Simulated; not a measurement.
# LaAlO3, HSE06: a self-consistent calculation at fixed positions

Program: an electronic-structure code (development build), plane waves with its own PAW datasets. The cell is strained, with displaced atoms. It was generated, and needn't be a real material.

## Input

Lengths are in Å, energies in eV and positions fractional. Keys for the starting density, mixing and convergence are left out.

```yaml
crystal:
  lattice:
    - [3.79578, -0.010357, -0.028414]
    - [-0.010357, 3.822164, -0.037852]
    - [-0.028414, -0.037852, 3.856163]
  atoms:
    - { symbol: La, position: [0.96693, 0.969541, 0.985333] }
    - { symbol: Al, position: [0.511522, 0.480653, 0.505803] }
    - { symbol: O, position: [0.011605, 0.486913, 0.469663] }
    - { symbol: O, position: [0.470642, 0.002922, 0.495647] }
    - { symbol: O, position: [0.527745, 0.531532, 0.004557] }
kpoints:
  mp_grid: { grid: [3, 3, 3], shift: [0, 0, 0] }
magnetization:
  spin_polarized: false
scf:
  occupations: { method: fermi_dirac, width: 0.0928 }
hamiltonian:
  pseudopotentials: { kind: paw }
  xc: hse06
basis:
  ecutwfc: 420
```

## Result

The hybrid ran on the mesh above. Its free energy and density were then corrected to a 5×5×5 mesh, by adding the change that a PBE run showed between the two meshes.

- Free energy: -8503.1655 eV per cell, -1700.6331 eV per atom (its zero depends on the PAW datasets)
- Valence electrons: 32
- k-points at the start of the run: 14
- Spin: not polarised

Electrons near each atom are the smooth valence density's integral over a sphere (radii in Å: La 1.40, Al 1.40, O 0.95). The spheres may overlap, only waves up to 11 Å⁻¹ are summed, and the values aren't ionic charges.

| Atom | Electrons |
|---|---|
| La 1 | 8.13 |
| Al 2 | 3.82 |
| O 3 | 5.82 |
| O 4 | 5.82 |
| O 5 | 5.83 |

Long-wave Fourier components of the smooth valence density, as the integral over the cell of the density times exp(-iG·r), in electrons:

| h k l | d, Å | Re | Im |
|---|---|---|---|
| 0 0 1 | 3.855 | -0.45 | -0.71 |
| 0 1 0 | 3.822 | -0.49 | 1.45 |
| 1 0 0 | 3.795 | -0.49 | 0.80 |
| 0 1 -1 | 2.741 | -0.62 | 0.87 |
| 1 0 -1 | 2.725 | -0.55 | 2.81 |
| 1 -1 0 | 2.701 | -0.58 | -0.12 |
| 0 1 1 | 2.688 | -0.91 | 3.01 |
| 1 1 0 | 2.685 | -1.24 | -1.00 |
| 1 0 1 | 2.685 | -0.86 | 2.17 |
| 1 1 -1 | 2.229 | 12.3 | -0.76 |
| 1 -1 1 | 2.215 | 12.5 | 1.15 |
| 1 -1 -1 | 2.208 | 12.2 | -0.53 |
| 1 1 1 | 2.179 | 11.6 | 0.87 |
| 0 0 2 | 1.928 | 9.55 | 1.30 |

This state isn't known to be the ground state.
